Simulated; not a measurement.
# SiCu2Zr2, PBE: a self-consistent calculation at fixed positions

Program: an electronic-structure code (development build), plane waves with its own PAW datasets. The cell is a crystal's, with a point defect. It was generated, and needn't be a real material.

## Input

Lengths are in Å, energies in eV and positions fractional. Keys for the starting density, mixing and convergence are left out.

```yaml
crystal:
  lattice:
    - [3.969303, 0.006139, 0.093905]
    - [-1.979335, 3.438627, -0.023465]
    - [0.166, 0.047943, 6.746447]
  atoms:
    - { symbol: Si, position: [0.335898, 0.665645, 0.752188] }
    - { symbol: Cu, position: [0.336585, 0.666439, 0.248217] }
    - { symbol: Cu, position: [0.676478, 0.33498, 0.754176] }
    - { symbol: Zr, position: [0.004178, 0.0075, 0.007749] }
    - { symbol: Zr, position: [0.009389, 0.990057, 0.497522] }
kpoints:
  mp_grid: { grid: [5, 5, 3], shift: [0.5, 0.5, 0.0] }
magnetization:
  spin_polarized: false
scf:
  occupations: { method: fermi_dirac }
  lower_state_search: "off"
hamiltonian:
  pseudopotentials: { kind: paw }
  xc: pbe
basis:
  ecutwfc: 420
```

## Result

- Free energy: -22254.9262 eV per cell, -4450.9852 eV per atom (its zero depends on the PAW datasets)
- Energy extrapolated to zero smearing: -22254.8668 eV per cell
- Valence electrons: 66
- k-points at the start of the run: 38
- Spin: not polarised

Electrons near each atom are the smooth valence density's integral over a sphere (radii in Å: Si 1.40, Cu 1.40, Zr 1.40). The spheres may overlap, only waves up to 11 Å⁻¹ are summed, and the values aren't ionic charges.

| Atom | Electrons |
|---|---|
| Si 1 | 3.73 |
| Cu 2 | 18.46 |
| Cu 3 | 19.08 |
| Zr 4 | 9.92 |
| Zr 5 | 9.92 |

Long-wave Fourier components of the smooth valence density, as its integral over the cell times exp(-iG·r), in electrons:

| h k l | d, Å | Re | Im |
|---|---|---|---|
| 0 0 1 | 6.740 | 0.70 | 2.50 |
| 0 1 0 | 3.441 | -2.79 | 1.46 |
| 1 0 0 | 3.440 | -2.07 | -1.25 |
| 1 -1 0 | 3.432 | -3.04 | 1.20 |
| 0 0 2 | 3.370 | -18.8 | 0.06 |
| 1 0 1 | 3.126 | -25.1 | 0.49 |
| 1 -1 1 | 3.103 | 24.0 | -1.13 |
| 0 1 1 | 3.082 | 24.1 | -1.87 |
| 0 1 -1 | 3.048 | -24.5 | 0.17 |
| 1 -1 -1 | 3.016 | -24.2 | 2.41 |
| 1 0 -1 | 3.005 | 24.2 | 0.18 |
| 1 0 2 | 2.468 | 21.0 | -0.96 |
| 1 -1 2 | 2.448 | 23.2 | -1.85 |
| 0 1 2 | 2.425 | 22.9 | -0.85 |

This state isn't known to be the ground state.
